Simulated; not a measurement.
# O2NaTl, r2SCAN: a self-consistent calculation at fixed positions

Program: an electronic-structure code (development build), plane waves with its own PAW datasets. The cell is disordered. It was generated, and needn't be a real material.

## Input

Lengths are in Å, energies in eV and positions fractional. Keys for the starting density, mixing and convergence are left out.

```yaml
crystal:
  lattice:
    - [3.813024, 0.221823, -0.365219]
    - [-0.213117, 4.123389, 0.131334]
    - [0.264729, -0.97089, 3.705382]
  atoms:
    - { symbol: O, position: [0.763001, 0.320621, 0.052277] }
    - { symbol: O, position: [0.161273, 0.185852, 0.849041] }
    - { symbol: Na, position: [0.487534, 0.56601, 0.603703] }
    - { symbol: Tl, position: [0.973804, 0.852326, 0.193843] }
kpoints:
  mp_grid: { grid: [5, 5, 5], shift: [0.0, 0.0, 0.0] }
magnetization:
  spin_polarized: false
scf:
  occupations: { method: fermi_dirac, width: 0.0269 }
hamiltonian:
  pseudopotentials: { kind: paw }
  xc: r2scan
basis:
  ecutwfc: 500
```

## Result

- Free energy: -14079.8203 eV per cell, -3519.9551 eV per atom (its zero depends on the PAW datasets)
- Energy extrapolated to zero smearing: -14079.8199 eV per cell
- Valence electrons: 34
- k-points at the start of the run: 63
- Spin: not polarised

Electrons near each atom are the smooth valence density's integral over a sphere (radii in Å: O 0.95, Na 1.40, Tl 1.40). The spheres may overlap, only waves up to 11 Å⁻¹ are summed, and the values aren't ionic charges.

| Atom | Electrons |
|---|---|
| O 1 | 5.51 |
| O 2 | 5.46 |
| Na 3 | 8.39 |
| Tl 4 | 11.41 |

Long-wave Fourier components of the smooth valence density, as the integral over the cell of the density times exp(-iG·r), in electrons:

| h k l | d, Å | Re | Im |
|---|---|---|---|
| 0 1 0 | 4.025 | -1.65 | 0.76 |
| 1 0 0 | 3.834 | 4.30 | 1.54 |
| 0 0 1 | 3.738 | 4.72 | -1.17 |
| 0 1 -1 | 3.111 | -0.33 | -0.75 |
| 1 -1 0 | 2.783 | 10.5 | -2.37 |
| 1 1 0 | 2.769 | 10.2 | -1.91 |
| 1 0 -1 | 2.729 | 3.14 | 10.6 |
| 1 0 1 | 2.627 | 13.6 | -5.25 |
| 0 1 1 | 2.475 | 9.29 | -10.4 |
| 1 1 -1 | 2.449 | -9.49 | 1.36 |
| 1 -1 1 | 2.384 | -10.0 | -0.72 |
| 1 -1 -1 | 2.107 | 1.32 | -7.68 |
| 1 1 1 | 2.053 | 3.96 | -0.94 |
| 0 2 0 | 2.012 | -1.36 | -0.03 |

This state isn't known to be the ground state.
